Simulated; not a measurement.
# V6Pb2, PBE: a self-consistent calculation at fixed positions

Program: an electronic-structure code (development build), plane waves with its own PAW datasets. The cell is a crystal's, with a point defect. It was generated, and needn't be a real material.

## Input

Lengths are in Å, energies in eV and positions fractional. Keys for the starting density, mixing and convergence are left out.

```yaml
crystal:
  lattice:
    - [5.114705, 0.071064, 0.100219]
    - [0.071064, 4.979227, 0.144622]
    - [0.100219, 0.144622, 5.026669]
  atoms:
    - { symbol: V, position: [0.034461, 0.033784, 0.008907] }
    - { symbol: Pb, position: [0.492478, 0.509832, 0.554866] }
    - { symbol: V, position: [0.272416, 0.022424, 0.512082] }
    - { symbol: V, position: [0.505438, 0.742867, 0.977358] }
    - { symbol: V, position: [0.748084, 0.99452, 0.522642] }
    - { symbol: V, position: [0.529672, 0.271702, 0.990911] }
    - { symbol: V, position: [0.96606, 0.504779, 0.771644] }
    - { symbol: Pb, position: [0.998733, 0.499585, 0.224443] }
kpoints:
  mp_grid: { grid: [4, 4, 4], shift: [0.0, 0.5, 0.5] }
magnetization:
  spin_polarized: false
scf:
  occupations: { method: fermi_dirac }
  lower_state_search: "off"
hamiltonian:
  pseudopotentials: { kind: paw }
  xc: pbe
basis:
  ecutwfc: 420
```

## Result

- Free energy: -41282.2502 eV per cell, -5160.2813 eV per atom (its zero depends on the PAW datasets)
- Energy extrapolated to zero smearing: -41282.0980 eV per cell
- Valence electrons: 106
- k-points at the start of the run: 32
- Spin: not polarised

Electrons near each atom are the smooth valence density's integral over a sphere (radii in Å: V 1.40, Pb 1.40). The spheres may overlap, only waves up to 11 Å⁻¹ are summed, and the values aren't ionic charges.

| Atom | Electrons |
|---|---|
| V 1 | 12.25 |
| Pb 2 | 12.63 |
| V 3 | 12.23 |
| V 4 | 12.41 |
| V 5 | 12.21 |
| V 6 | 12.45 |
| V 7 | 12.58 |
| Pb 8 | 12.53 |

Long-wave Fourier components of the smooth valence density, as the integral over the cell of the density times exp(-iG·r), in electrons:

| h k l | d, Å | Re | Im |
|---|---|---|---|
| 1 0 0 | 5.110 | -1.96 | 2.08 |
| 0 0 1 | 5.018 | 3.96 | 7.80 |
| 0 1 0 | 4.972 | -2.21 | -2.40 |
| 1 0 1 | 3.651 | 0.41 | -4.45 |
| 0 1 1 | 3.637 | -6.92 | -3.71 |
| 1 1 0 | 3.612 | -0.73 | -6.05 |
| 1 -1 0 | 3.517 | 0.64 | -1.43 |
| 1 0 -1 | 3.514 | 5.63 | 5.70 |
| 0 1 -1 | 3.435 | -4.15 | 0.74 |
| 1 1 1 | 3.031 | 5.17 | -2.93 |
| 1 -1 -1 | 2.899 | -1.24 | -2.49 |
| 1 -1 1 | 2.861 | -0.35 | 0.29 |
| 1 1 -1 | 2.841 | 2.25 | -5.20 |
| 2 0 0 | 2.555 | 25.7 | -0.65 |

This state isn't known to be the ground state.
